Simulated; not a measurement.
# Ga4Ti2Er, PBE: a self-consistent calculation at fixed positions

Program: an electronic-structure code (development build), plane waves with its own PAW datasets. The cell is a slab in vacuum. It was generated, and needn't be a real material.

## Input

Lengths are in Å, energies in eV and positions fractional. Keys for the starting density, mixing and convergence are left out.

```yaml
crystal:
  lattice:
    - [5.476795, 0.0, 0.0]
    - [-1.150013, -8.533983, 0.0]
    - [0.0, 0.0, 18.76094843]
  atoms:
    - { symbol: Ga, position: [0.140548, 0.585424, 0.46646123] }
    - { symbol: Ga, position: [0.338382, 0.385898, 0.54693122] }
    - { symbol: Ga, position: [0.461421, 0.890228, 0.50672938] }
    - { symbol: Ga, position: [0.253024, 0.098067, 0.45306878] }
    - { symbol: Ti, position: [0.974112, 0.856016, 0.54367182] }
    - { symbol: Ti, position: [0.616616, 0.580538, 0.45953799] }
    - { symbol: Er, position: [0.791492, 0.237416, 0.50065624] }
kpoints:
  mp_grid: { grid: [4, 2, 1], shift: [0.5, 0.0, 0.0] }
magnetization:
  spin_polarized: true
scf:
  occupations: { method: fermi_dirac }
hamiltonian:
  pseudopotentials: { kind: paw }
  xc: pbe
efield:
  axis: 3
  dipole_correction: true
basis:
  ecutwfc: 420
```

## Result

- Free energy: -32213.2705 eV per cell, -4601.8958 eV per atom (its zero depends on the PAW datasets)
- Energy extrapolated to zero smearing: -32213.0492 eV per cell
- Valence electrons: 98
- k-points at the start of the run: 4
- Spin: collinear
- Total spin moment of the cell: about 5.9 μB

Electrons near each atom are the smooth valence density's integral over a sphere (radii in Å: Ga 1.40, Ti 1.40, Er 1.40). The spheres may overlap, only waves up to 11 Å⁻¹ are summed, and the values aren't ionic charges. The spin moments are the program's own, from other spheres that don't overlap.

| Atom | Electrons | Spin moment, μB |
|---|---|---|
| Ga 1 | 11.95 | -0.01 |
| Ga 2 | 11.87 | 0.02 |
| Ga 3 | 11.94 | 0.00 |
| Ga 4 | 11.87 | -0.01 |
| Ti 5 | 10.50 | 1.37 |
| Ti 6 | 10.61 | 1.06 |
| Er 7 | 19.85 | 2.46 |

Long-wave Fourier components of the smooth valence density, as its integral over the cell times exp(-iG·r), in electrons:

| h k l | d, Å | Re | Im |
|---|---|---|---|
| 0 0 1 | 18.761 | -94.4 | -1.84 |
| 0 0 2 | 9.380 | 84.6 | 3.49 |
| 0 1 0 | 8.534 | -1.56 | -7.44 |
| 0 1 1 | 7.768 | 1.67 | 8.49 |
| 0 1 -1 | 7.768 | 0.91 | 6.19 |
| 0 1 2 | 6.312 | -1.28 | -9.33 |
| 0 1 -2 | 6.312 | 0.22 | -4.78 |
| 0 0 3 | 6.254 | -70.5 | -4.79 |
| 1 0 0 | 5.428 | -2.91 | -6.48 |
| 1 0 1 | 5.214 | 1.79 | 6.26 |
| 1 0 -1 | 5.214 | 3.98 | 4.91 |
| 0 1 3 | 5.044 | 0.48 | 10.0 |
| 0 1 -3 | 5.044 | -1.69 | 3.30 |
| 1 -1 0 | 4.885 | -4.35 | 0.12 |

This state isn't known to be the ground state. An open f shell has many self-consistent states, and a run often ends in a higher one.
